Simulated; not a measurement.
# Ni8Si2Y2, PBE: a self-consistent calculation at fixed positions

Program: an electronic-structure code (development build), plane waves with its own PAW datasets. The cell is a known structure type with other elements put in, at an estimated volume. It was generated, and needn't be a real material.

## Input

Lengths are in Å, energies in eV and positions fractional. Keys for the starting density, mixing and convergence are left out.

```yaml
crystal:
  lattice:
    - [2.329221, 4.034327, 0.0]
    - [-2.329221, 4.034327, 0.0]
    - [0.0, 0.0, 7.190099]
  atoms:
    - { symbol: Ni, position: [0.3333, 0.3334, 0.0] }
    - { symbol: Ni, position: [0.6666, 0.6667, 0.0] }
    - { symbol: Si, position: [0.3333, 0.3334, 0.5] }
    - { symbol: Si, position: [0.6666, 0.6667, 0.5] }
    - { symbol: "Y", position: [0.0, 0.0, 0.0] }
    - { symbol: Ni, position: [0.5, 0.5, 0.29] }
    - { symbol: Ni, position: [0.5, 0.0, 0.29] }
    - { symbol: Ni, position: [0.0, 0.5, 0.29] }
    - { symbol: Ni, position: [0.0, 0.5, 0.71] }
    - { symbol: Ni, position: [0.5, 0.0, 0.71] }
    - { symbol: Ni, position: [0.5, 0.5, 0.71] }
    - { symbol: "Y", position: [0.0, 0.0, 0.5] }
kpoints:
  mp_grid: { grid: [5, 5, 3], shift: [0.0, 0.0, 0.0] }
magnetization:
  spin_polarized: false
scf:
  occupations: { method: cold, width: 0.0819 }
  lower_state_search: "off"
hamiltonian:
  pseudopotentials: { kind: paw }
  xc: pbe
basis:
  ecutwfc: 420
```

## Result

- Free energy: -55685.7606 eV per cell, -4640.4800 eV per atom (its zero depends on the PAW datasets)
- Energy extrapolated to zero smearing: -55685.7589 eV per cell
- Valence electrons: 174
- k-points at the start of the run: 18
- Spin: not polarised

Electrons near each atom are the smooth valence density's integral over a sphere (radii in Å: Ni 1.38, Si 1.40, Y 1.40). The spheres may overlap, only waves up to 11 Å⁻¹ are summed, and the values aren't ionic charges.

| Atom | Electrons |
|---|---|
| Ni 1 | 17.95 |
| Ni 2 | 17.95 |
| Si 3 | 6.25 |
| Si 4 | 6.25 |
| Y 5 | 9.11 |
| Ni 6 | 18.78 |
| Ni 7 | 18.78 |
| Ni 8 | 18.78 |
| Ni 9 | 18.78 |
| Ni 10 | 18.78 |
| Ni 11 | 18.78 |
| Y 12 | 9.49 |

Long-wave Fourier components of the smooth valence density, as its integral over the cell times exp(-iG·r), in electrons:

| h k l | d, Å | Re | Im |
|---|---|---|---|
| 0 0 1 | 7.190 | 2.13 | 0.00 |
| 0 1 0 | 4.034 | -33.8 | 0.01 |
| 1 0 0 | 4.034 | -33.8 | -0.01 |
| 1 1 0 | 4.034 | -33.8 | 0.00 |
| 0 0 2 | 3.595 | -31.5 | 0.00 |
| 0 1 1 | 3.518 | -5.72 | 0.00 |
| 0 1 -1 | 3.518 | -5.72 | 0.00 |
| 1 0 1 | 3.518 | -5.72 | 0.00 |
| 1 0 -1 | 3.518 | -5.72 | 0.00 |
| 1 1 1 | 3.518 | -5.71 | 0.00 |
| 1 1 -1 | 3.518 | -5.71 | 0.00 |
| 0 1 2 | 2.684 | 18.1 | 0.00 |
| 0 1 -2 | 2.684 | 18.1 | 0.00 |
| 1 0 2 | 2.684 | 18.1 | 0.00 |

This state isn't known to be the ground state.
